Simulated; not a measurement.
# La2In2Pd4, PBE: a self-consistent calculation at fixed positions

Program: an electronic-structure code (development build), plane waves with its own PAW datasets. The cell is strained, with displaced atoms. It was generated, and needn't be a real material.

## Input

Lengths are in Å, energies in eV and positions fractional. Keys for the starting density, mixing and convergence are left out.

```yaml
crystal:
  lattice:
    - [2.350833, 4.068533, -0.007018]
    - [-2.34949, 4.067758, -0.004157]
    - [-0.005763, -0.012994, 9.460243]
  atoms:
    - { symbol: La, position: [0.324709, 0.346338, 0.244552] }
    - { symbol: La, position: [0.657011, 0.659813, 0.748761] }
    - { symbol: In, position: [0.015614, 0.957629, 0.991912] }
    - { symbol: In, position: [0.990088, 0.040387, 0.492866] }
    - { symbol: Pd, position: [0.310138, 0.353715, 0.568729], spin: 1, spin_axis: [0.02063, -0.80083, -0.59854] }
    - { symbol: Pd, position: [0.682675, 0.637466, 0.074255], spin: 1, spin_axis: [0.79145, -0.61084, -0.02199] }
    - { symbol: Pd, position: [0.317612, 0.33405, 0.938624], spin: 1, spin_axis: [-0.49606, -0.8537, -0.15851] }
    - { symbol: Pd, position: [0.688453, 0.676347, 0.43319], spin: 1, spin_axis: [0.52469, 0.40416, 0.74924] }
kpoints:
  mp_grid: { grid: [5, 5, 2], shift: [0.0, 0.0, 0.5] }
magnetization:
  noncollinear: true
  spin_orbit: false
scf:
  occupations: { method: gaussian, width: 0.023 }
hamiltonian:
  pseudopotentials: { kind: paw }
  xc: pbe
basis:
  ecutwfc: 420
```

## Result

- Free energy: -51593.3564 eV per cell, -6449.1695 eV per atom (its zero depends on the PAW datasets)
- Energy extrapolated to zero smearing: -51593.3558 eV per cell
- Valence electrons: 120
- k-points at the start of the run: 50
- Spin: spinor wavefunctions, with every site's spin moment under 0.01 μB

Electrons near each atom are the smooth valence density's integral over a sphere (radii in Å: La 1.40, In 1.40, Pd 1.40). The spheres may overlap, only waves up to 11 Å⁻¹ are summed, and the values aren't ionic charges.

| Atom | Electrons |
|---|---|
| La 1 | 8.21 |
| La 2 | 8.18 |
| In 3 | 11.60 |
| In 4 | 11.58 |
| Pd 5 | 17.30 |
| Pd 6 | 17.30 |
| Pd 7 | 17.34 |
| Pd 8 | 17.32 |

Long-wave Fourier components of the smooth valence density, as the integral over the cell of the density times exp(-iG·r), in electrons:

| h k l | d, Å | Re | Im |
|---|---|---|---|
| 0 0 1 | 9.460 | 0.23 | -1.00 |
| 0 0 2 | 4.730 | 45.8 | -0.49 |
| 1 0 0 | 4.071 | -9.48 | -0.73 |
| 0 1 0 | 4.069 | -19.7 | 0.18 |
| 1 1 0 | 4.068 | -17.7 | -0.18 |
| 1 0 -1 | 3.742 | -12.2 | -1.97 |
| 1 1 -1 | 3.741 | 11.0 | 0.64 |
| 0 1 -1 | 3.739 | -10.4 | 0.83 |
| 0 1 1 | 3.738 | 7.79 | 2.12 |
| 1 0 1 | 3.736 | 10.1 | -2.15 |
| 1 1 1 | 3.733 | -6.93 | 2.24 |
| 0 0 3 | 3.153 | -0.43 | -0.59 |
| 1 0 -2 | 3.089 | 7.78 | -3.34 |
| 1 1 -2 | 3.088 | 2.44 | 1.45 |

This state isn't known to be the ground state.
